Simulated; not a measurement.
# Co2O2Cl2, a composed functional: a self-consistent calculation at fixed positions

Program: an electronic-structure code (development build), plane waves with its own PAW datasets. The cell is a known structure type with other elements put in, at an estimated volume. It was generated, and needn't be a real material.

## Input

Lengths are in Å, energies in eV and positions fractional. Keys for the starting density, mixing and convergence are left out.

```yaml
crystal:
  lattice:
    - [3.53031502, 0.0, 0.0]
    - [0.0, 3.52056234, 0.0]
    - [0.0, 0.0, 7.47997702]
  atoms:
    - { symbol: Co, position: [0.0, 0.5, 0.07] }
    - { symbol: Co, position: [0.5, 0.0, 0.93] }
    - { symbol: O, position: [0.0, 0.0, 0.94] }
    - { symbol: O, position: [0.5, 0.5, 0.06] }
    - { symbol: Cl, position: [0.0, 0.0, 0.3] }
    - { symbol: Cl, position: [0.5, 0.5, 0.7] }
kpoints:
  mp_grid: { grid: [5, 5, 3], shift: [0.0, 0.5, 0.0] }
magnetization:
  spin_polarized: false
scf:
  occupations: { method: fermi_dirac }
  lower_state_search: "off"
hamiltonian:
  pseudopotentials: { kind: paw }
  xc: { exchange: r2scan, correlation: pbe }
basis:
  ecutwfc: 500
```

## Result

- Free energy: -13565.2924 eV per cell, -2260.8821 eV per atom (its zero depends on the PAW datasets)
- Energy extrapolated to zero smearing: -13565.2407 eV per cell
- Valence electrons: 60
- k-points at the start of the run: 18
- Spin: not polarised

Electrons near each atom are the smooth valence density's integral over a sphere (radii in Å: Co 1.39, O 0.95, Cl 1.28). The spheres may overlap, only waves up to 11 Å⁻¹ are summed, and the values aren't ionic charges.

| Atom | Electrons |
|---|---|
| Co 1 | 17.68 |
| Co 2 | 17.68 |
| O 3 | 5.86 |
| O 4 | 5.86 |
| Cl 5 | 6.16 |
| Cl 6 | 6.16 |

Long-wave Fourier components of the smooth valence density, as its integral over the cell times exp(-iG·r), in electrons:

| h k l | d, Å | Re | Im |
|---|---|---|---|
| 0 0 1 | 7.480 | 35.5 | 0.00 |
| 0 0 2 | 3.740 | 17.2 | 0.00 |
| 1 0 1 | 3.193 | 0.00 | -14.6 |
| 1 0 -1 | 3.193 | 0.00 | 14.6 |
| 0 1 1 | 3.185 | 0.00 | 7.06 |
| 0 1 -1 | 3.185 | 0.00 | -7.06 |
| 1 0 2 | 2.567 | 0.00 | -9.19 |
| 1 0 -2 | 2.567 | 0.00 | 9.19 |
| 0 1 2 | 2.563 | 0.00 | 26.2 |
| 0 1 -2 | 2.563 | 0.00 | -26.2 |
| 0 0 3 | 2.493 | 12.9 | 0.00 |
| 1 1 0 | 2.493 | -9.70 | 0.00 |
| 1 -1 0 | 2.493 | -9.70 | 0.00 |
| 1 1 1 | 2.365 | -14.1 | 0.00 |

This state isn't known to be the ground state.
